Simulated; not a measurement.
# Sb2Ni2Tb2N, PBE: a self-consistent calculation at fixed positions

Program: an electronic-structure code (development build), plane waves with its own PAW datasets. The cell is a crystal's, with a point defect. It was generated, and needn't be a real material.

## Input

Lengths are in Å, energies in eV and positions fractional. Keys for the starting density, mixing and convergence are left out.

```yaml
crystal:
  lattice:
    - [-3.287602, -0.066266, 3.313326]
    - [3.260107, -0.014936, 3.28583]
    - [0.05133, 6.507868, -0.081202]
  atoms:
    - { symbol: Sb, position: [0.01191, 0.012292, 0.003578] }
    - { symbol: Sb, position: [0.515935, 0.501933, 0.494368] }
    - { symbol: Ni, position: [0.993296, 0.49577, 0.257644] }
    - { symbol: Ni, position: [0.507114, 0.997886, 0.760307] }
    - { symbol: Tb, position: [0.000544, 0.997812, 0.500756] }
    - { symbol: Tb, position: [0.494421, 0.498131, 0.000788] }
    - { symbol: "N", position: [0.996998, 0.510443, 0.699116] }
kpoints:
  mp_grid: { grid: [4, 4, 3], shift: [0.0, 0.0, 0.5] }
magnetization:
  spin_polarized: false
scf:
  occupations: { method: fermi_dirac }
  lower_state_search: "off"
hamiltonian:
  pseudopotentials: { kind: paw }
  xc: pbe
basis:
  ecutwfc: 420
```

## Result

- Free energy: -44911.5969 eV per cell, -6415.9424 eV per atom (its zero depends on the PAW datasets)
- Energy extrapolated to zero smearing: -44910.7673 eV per cell
- Valence electrons: 109
- k-points at the start of the run: 26
- Spin: not polarised

Electrons near each atom are the smooth valence density's integral over a sphere (radii in Å: Sb 1.40, Ni 1.38, Tb 1.40, N 1.02). The spheres may overlap, only waves up to 11 Å⁻¹ are summed, and the values aren't ionic charges.

| Atom | Electrons |
|---|---|
| Sb 1 | 13.10 |
| Sb 2 | 13.08 |
| Ni 3 | 17.56 |
| Ni 4 | 17.51 |
| Tb 5 | 16.91 |
| Tb 6 | 16.89 |
| N 7 | 4.43 |

Long-wave Fourier components of the smooth valence density, as its integral over the cell times exp(-iG·r), in electrons:

| h k l | d, Å | Re | Im |
|---|---|---|---|
| 0 0 1 | 6.506 | -1.15 | 3.65 |
| 1 0 0 | 4.666 | 4.39 | 1.18 |
| 0 1 0 | 4.628 | -4.27 | -0.67 |
| 1 0 -1 | 3.844 | -9.13 | 23.7 |
| 0 1 -1 | 3.783 | -2.42 | -27.8 |
| 0 1 1 | 3.760 | -4.12 | 25.1 |
| 1 0 1 | 3.741 | -9.19 | -28.1 |
| 1 1 0 | 3.299 | 11.7 | -2.16 |
| 1 -1 0 | 3.273 | 11.7 | -0.44 |
| 0 0 2 | 3.253 | 12.5 | 1.02 |
| 1 1 -1 | 2.972 | 2.34 | 3.81 |
| 1 -1 -1 | 2.943 | 1.59 | 5.02 |
| 1 1 1 | 2.913 | -0.85 | -3.56 |
| 1 -1 1 | 2.906 | 0.06 | -2.22 |

This state isn't known to be the ground state.
